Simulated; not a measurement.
# CeSi2Cr2C, PBE +U: a self-consistent calculation at fixed positions

Program: an electronic-structure code (development build), plane waves with its own PAW datasets. The cell matches entry 1522008 of the Crystallography Open Database, at 1.028 times its volume per atom.

## Input

Lengths are in Å, energies in eV and positions fractional. Keys for the starting density, mixing and convergence are left out.

```yaml
crystal:
  lattice:
    - [4.051616, 0.0, 0.0]
    - [0.0, 4.051616, 0.0]
    - [0.0, 0.0, 5.336545]
  atoms:
    - { symbol: Ce, position: [0.0, 0.0, 0.0] }
    - { symbol: Si, position: [0.5, 0.5, 0.224] }
    - { symbol: Si, position: [0.5, 0.5, 0.776] }
    - { symbol: Cr, position: [0.0, 0.5, 0.5] }
    - { symbol: Cr, position: [0.5, 0.0, 0.5] }
    - { symbol: C, position: [0.0, 0.0, 0.5] }
kpoints:
  mp_grid: { grid: [5, 5, 4], shift: [0.5, 0.5, 0.0] }
magnetization:
  spin_polarized: false
scf:
  occupations: { method: gaussian, width: 0.1443 }
hamiltonian:
  pseudopotentials: { kind: paw }
  xc: pbe
  hubbard:
    projectors: all-electron-ortho-atomic
    sites: [{ species: Ce, l: f, u: 5.93, j: 0.99 }]
basis:
  ecutwfc: 420
```

## Result

- Free energy: -14854.3450 eV per cell, -2475.7242 eV per atom (its zero depends on the PAW datasets)
- Energy extrapolated to zero smearing: -14854.3107 eV per cell
- Valence electrons: 52
- k-points at the start of the run: 18
- Spin: not polarised

Electrons near each atom are the smooth valence density's integral over a sphere (radii in Å: Ce 1.40, Si 1.40, Cr 1.40, C 1.06). The spheres may overlap, only waves up to 11 Å⁻¹ are summed, and the values aren't ionic charges.

| Atom | Electrons |
|---|---|
| Ce 1 | 9.29 |
| Si 2 | 3.63 |
| Si 3 | 3.63 |
| Cr 4 | 13.92 |
| Cr 5 | 13.92 |
| C 6 | 3.86 |

Eigenvalues of the Hubbard occupation matrices (for one spin):

- Ce 1 4f: 0.02 0.02 0.02 0.08 0.08 0.08 0.08

Long-wave Fourier components of the smooth valence density, as its integral over the cell times exp(-iG·r), in electrons:

| h k l | d, Å | Re | Im |
|---|---|---|---|
| 0 0 1 | 5.337 | -18.3 | 0.00 |
| 0 1 0 | 4.052 | 5.74 | 0.00 |
| 1 0 0 | 4.052 | 5.74 | 0.00 |
| 0 1 1 | 3.227 | 2.09 | 0.00 |
| 0 1 -1 | 3.227 | 2.09 | 0.00 |
| 1 0 1 | 3.227 | 2.09 | 0.00 |
| 1 0 -1 | 3.227 | 2.09 | 0.00 |
| 1 1 0 | 2.865 | -10.1 | 0.00 |
| 1 -1 0 | 2.865 | -10.1 | 0.00 |
| 0 0 2 | 2.668 | 21.4 | 0.00 |
| 1 1 1 | 2.524 | 17.8 | 0.00 |
| 1 1 -1 | 2.524 | 17.8 | 0.00 |
| 1 -1 1 | 2.524 | 17.8 | 0.00 |
| 1 -1 -1 | 2.524 | 17.8 | 0.00 |

This state isn't known to be the ground state.
